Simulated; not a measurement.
# Ti2Cl2O2, a composed functional +U: a self-consistent calculation at fixed positions

Program: an electronic-structure code (development build), plane waves with its own PAW datasets. The cell is disordered. It was generated, and needn't be a real material.

## Input

Lengths are in Å, energies in eV and positions fractional. Keys for the starting density, mixing and convergence are left out.

```yaml
crystal:
  lattice:
    - [4.322467, 0.125614, 0.019441]
    - [-0.093909, 5.522142, 0.239534]
    - [0.936638, 0.823652, 4.607056]
  atoms:
    - { symbol: Ti, position: [0.955671, 0.638553, 0.624603] }
    - { symbol: Ti, position: [0.379015, 0.859645, 6.0e-06] }
    - { symbol: Cl, position: [0.821634, 0.091329, 0.226536] }
    - { symbol: Cl, position: [0.946557, 0.12912, 0.692046] }
    - { symbol: O, position: [0.988775, 0.47429, 0.161558] }
    - { symbol: O, position: [0.310068, 0.332274, 0.898404] }
kpoints:
  mp_grid: { grid: [4, 4, 4], shift: [0.0, 0.0, 0.5] }
magnetization:
  spin_polarized: false
scf:
  occupations: { method: fermi_dirac, width: 0.0303 }
  lower_state_search: "off"
hamiltonian:
  pseudopotentials: { kind: paw }
  xc: { exchange: { rpbe: 0.58, pbe: 0.42 }, correlation: lda }
  hubbard:
    projectors: all-electron-ortho-atomic
    sites: [{ species: Ti, l: d, u_eff: 3.38 }]
basis:
  ecutwfc: 420
```

## Result

- Free energy: -8391.8867 eV per cell, -1398.6478 eV per atom (its zero depends on the PAW datasets)
- Energy extrapolated to zero smearing: -8391.8780 eV per cell
- Valence electrons: 50
- k-points at the start of the run: 32
- Spin: not polarised

Electrons near each atom are the smooth valence density's integral over a sphere (radii in Å: Ti 1.40, Cl 1.28, O 0.95). The spheres may overlap, only waves up to 11 Å⁻¹ are summed, and the values aren't ionic charges.

| Atom | Electrons |
|---|---|
| Ti 1 | 10.36 |
| Ti 2 | 10.38 |
| Cl 3 | 6.28 |
| Cl 4 | 6.29 |
| O 5 | 5.44 |
| O 6 | 5.42 |

Eigenvalues of the Hubbard occupation matrices (for one spin):

- Ti 1 3d: 0.06 0.08 0.09 0.14 0.90
- Ti 2 3d: 0.05 0.08 0.10 0.14 0.91

Long-wave Fourier components of the smooth valence density, as its integral over the cell times exp(-iG·r), in electrons:

| h k l | d, Å | Re | Im |
|---|---|---|---|
| 0 1 0 | 5.401 | 0.34 | 2.26 |
| 0 0 1 | 4.564 | 8.66 | 4.81 |
| 1 0 0 | 4.230 | 12.1 | -2.12 |
| 0 1 1 | 3.922 | 2.08 | -3.11 |
| 1 0 1 | 3.484 | -7.44 | -8.24 |
| 1 -1 0 | 3.384 | -9.84 | 2.50 |
| 1 1 0 | 3.279 | -6.57 | -0.39 |
| 0 1 -1 | 3.169 | 5.38 | 0.49 |
| 1 1 1 | 3.127 | -2.79 | -9.53 |
| 1 0 -1 | 2.824 | -12.6 | -10.4 |
| 1 -1 1 | 2.762 | 0.66 | 10.9 |
| 0 2 0 | 2.700 | 0.58 | -0.70 |
| 1 -1 -1 | 2.677 | -8.38 | -0.55 |
| 0 2 1 | 2.577 | 3.61 | 8.31 |

This state isn't known to be the ground state.
